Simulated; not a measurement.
# C2CdN2S2, r2SCAN with spin-orbit coupling: a self-consistent calculation at fixed positions

Program: an electronic-structure code (development build), plane waves with its own PAW datasets. The cell is a known structure type with other elements put in, at an estimated volume. It was generated, and needn't be a real material.

## Input

Lengths are in Å, energies in eV and positions fractional. Keys for the starting density, mixing and convergence are left out.

```yaml
crystal:
  lattice:
    - [0.0, 4.044695, 0.0]
    - [5.442626, -2.022348, 0.0]
    - [0.592565, 0.0, -6.411972]
  atoms:
    - { symbol: C, position: [0.2597, 0.5194, 0.7739] }
    - { symbol: C, position: [0.7403, 0.4806, 0.2261] }
    - { symbol: Cd, position: [0.0, 0.0, 0.0] }
    - { symbol: "N", position: [0.358, 0.716, 0.8362] }
    - { symbol: "N", position: [0.642, 0.284, 0.1638] }
    - { symbol: S, position: [0.1269, 0.2538, 0.6778] }
    - { symbol: S, position: [0.8731, 0.7462, 0.3222] }
kpoints:
  mp_grid: { grid: [5, 4, 3], shift: [0.5, 0.5, 0.5] }
magnetization:
  noncollinear: true
  spin_orbit: true
scf:
  occupations: { method: fermi_dirac }
hamiltonian:
  pseudopotentials: { kind: paw_fr }
  xc: r2scan
basis:
  ecutwfc: 500
```

## Result

- Free energy: -11343.0558 eV per cell, -1620.4365 eV per atom (its zero depends on the PAW datasets)
- Energy extrapolated to zero smearing: -11343.0558 eV per cell
- Valence electrons: 50
- k-points at the start of the run: 30
- Spin: spinor wavefunctions, with every site's spin moment under 0.01 μB

Electrons near each atom are the smooth valence density's integral over a sphere (radii in Å: C 1.06, Cd 1.40, N 1.02, S 1.32). The spheres may overlap, only waves up to 11 Å⁻¹ are summed, and the values aren't ionic charges.

| Atom | Electrons |
|---|---|
| C 1 | 4.84 |
| C 2 | 4.84 |
| Cd 3 | 18.66 |
| N 4 | 5.28 |
| N 5 | 5.28 |
| S 6 | 5.74 |
| S 7 | 5.74 |

Long-wave Fourier components of the smooth valence density, as its integral over the cell times exp(-iG·r), in electrons:

| h k l | d, Å | Re | Im |
|---|---|---|---|
| 0 0 1 | 6.412 | 19.4 | 0.00 |
| 0 1 0 | 5.420 | 8.68 | 0.00 |
| 0 1 1 | 4.341 | 14.0 | 0.00 |
| 0 1 -1 | 3.963 | 14.6 | 0.00 |
| 1 -1 0 | 3.789 | 14.7 | 0.00 |
| 1 0 0 | 3.789 | 14.7 | 0.00 |
| 1 -1 -1 | 3.309 | 23.6 | 0.00 |
| 1 0 1 | 3.309 | 23.6 | 0.00 |
| 1 0 -1 | 3.217 | -3.12 | 0.00 |
| 1 -1 1 | 3.217 | -3.12 | 0.00 |
| 0 0 2 | 3.206 | 2.52 | 0.00 |
| 0 1 2 | 2.878 | 8.13 | 0.00 |
| 0 2 0 | 2.710 | 6.09 | 0.00 |
| 1 1 0 | 2.695 | 15.5 | 0.00 |

This state isn't known to be the ground state.
